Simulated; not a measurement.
# H7N4Li4, r2SCAN: a self-consistent calculation at fixed positions

Program: an electronic-structure code (development build), plane waves with its own PAW datasets. The cell is a crystal's, with a point defect. It was generated, and needn't be a real material.

## Input

Lengths are in Å, energies in eV and positions fractional. Keys for the starting density, mixing and convergence are left out.

```yaml
crystal:
  lattice:
    - [0.034463, 5.175264, 0.018411]
    - [4.966683, 0.034463, -0.119186]
    - [2.622196, 2.586076, -5.20895]
  atoms:
    - { symbol: H, position: [0.478866, 0.51749, 0.757029] }
    - { symbol: H, position: [0.487475, 0.242993, 0.239673] }
    - { symbol: H, position: [0.753427, 0.736689, 0.757196] }
    - { symbol: H, position: [0.273573, 0.51707, 0.237218] }
    - { symbol: "N", position: [0.375433, 0.350498, 0.767506] }
    - { symbol: "N", position: [0.661884, 0.143528, 0.226811] }
    - { symbol: "N", position: [0.877785, 0.890343, 0.770493] }
    - { symbol: "N", position: [0.124456, 0.656281, 0.222035] }
    - { symbol: Li, position: [0.005092, 0.013507, 0.995608] }
    - { symbol: Li, position: [0.742438, 0.253375, 0.500149] }
    - { symbol: Li, position: [0.511443, 0.996182, 0.981367] }
    - { symbol: Li, position: [0.017281, 0.514852, 0.988926] }
    - { symbol: H, position: [0.296653, 0.415602, 0.629297] }
    - { symbol: H, position: [0.56312, 0.920016, 0.38141] }
    - { symbol: H, position: [0.04611, 0.692665, 0.365387] }
kpoints:
  mp_grid: { grid: [4, 4, 4], shift: [0.0, 0.5, 0.5] }
magnetization:
  spin_polarized: false
scf:
  occupations: { method: fermi_dirac }
  lower_state_search: "off"
hamiltonian:
  pseudopotentials: { kind: paw }
  xc: r2scan
total_charge: 1
basis:
  ecutwfc: 500
```

## Result

- Free energy: -2476.7136 eV per cell, -165.1142 eV per atom (its zero depends on the PAW datasets)
- Energy extrapolated to zero smearing: -2476.5843 eV per cell
- Valence electrons: 38
- k-points at the start of the run: 32
- Spin: not polarised

Electrons near each atom are the smooth valence density's integral over a sphere (radii in Å: H 0.66, N 1.02, Li 1.40). The spheres may overlap, only waves up to 11 Å⁻¹ are summed, and the values aren't ionic charges.

| Atom | Electrons |
|---|---|
| H 1 | 1.09 |
| H 2 | 0.97 |
| H 3 | 0.90 |
| H 4 | 0.93 |
| N 5 | 5.26 |
| N 6 | 5.14 |
| N 7 | 4.72 |
| N 8 | 5.27 |
| Li 9 | 3.26 |
| Li 10 | 2.80 |
| Li 11 | 3.12 |
| Li 12 | 3.03 |
| H 13 | 0.91 |
| H 14 | 0.88 |
| H 15 | 1.13 |

Long-wave Fourier components of the smooth valence density, as its integral over the cell times exp(-iG·r), in electrons:

| h k l | d, Å | Re | Im |
|---|---|---|---|
| 0 0 1 | 5.154 | 5.93 | -0.02 |
| 1 0 0 | 4.639 | 1.34 | 1.85 |
| 1 0 1 | 4.611 | 2.73 | -3.01 |
| 0 1 1 | 4.557 | 3.09 | 1.85 |
| 0 1 0 | 4.390 | 1.60 | -2.03 |
| 1 1 1 | 3.607 | -2.23 | -0.60 |
| 1 -1 0 | 3.557 | -3.27 | -0.03 |
| 1 1 2 | 2.997 | -1.03 | -15.7 |
| 1 -1 -1 | 2.983 | 0.37 | -15.2 |
| 1 1 0 | 2.915 | 1.12 | 15.6 |
| 0 1 2 | 2.890 | 1.35 | -0.06 |
| 1 -1 1 | 2.875 | -0.41 | 14.7 |
| 1 0 -1 | 2.873 | 2.33 | -0.83 |
| 1 0 2 | 2.852 | 1.63 | 1.30 |

This state isn't known to be the ground state.
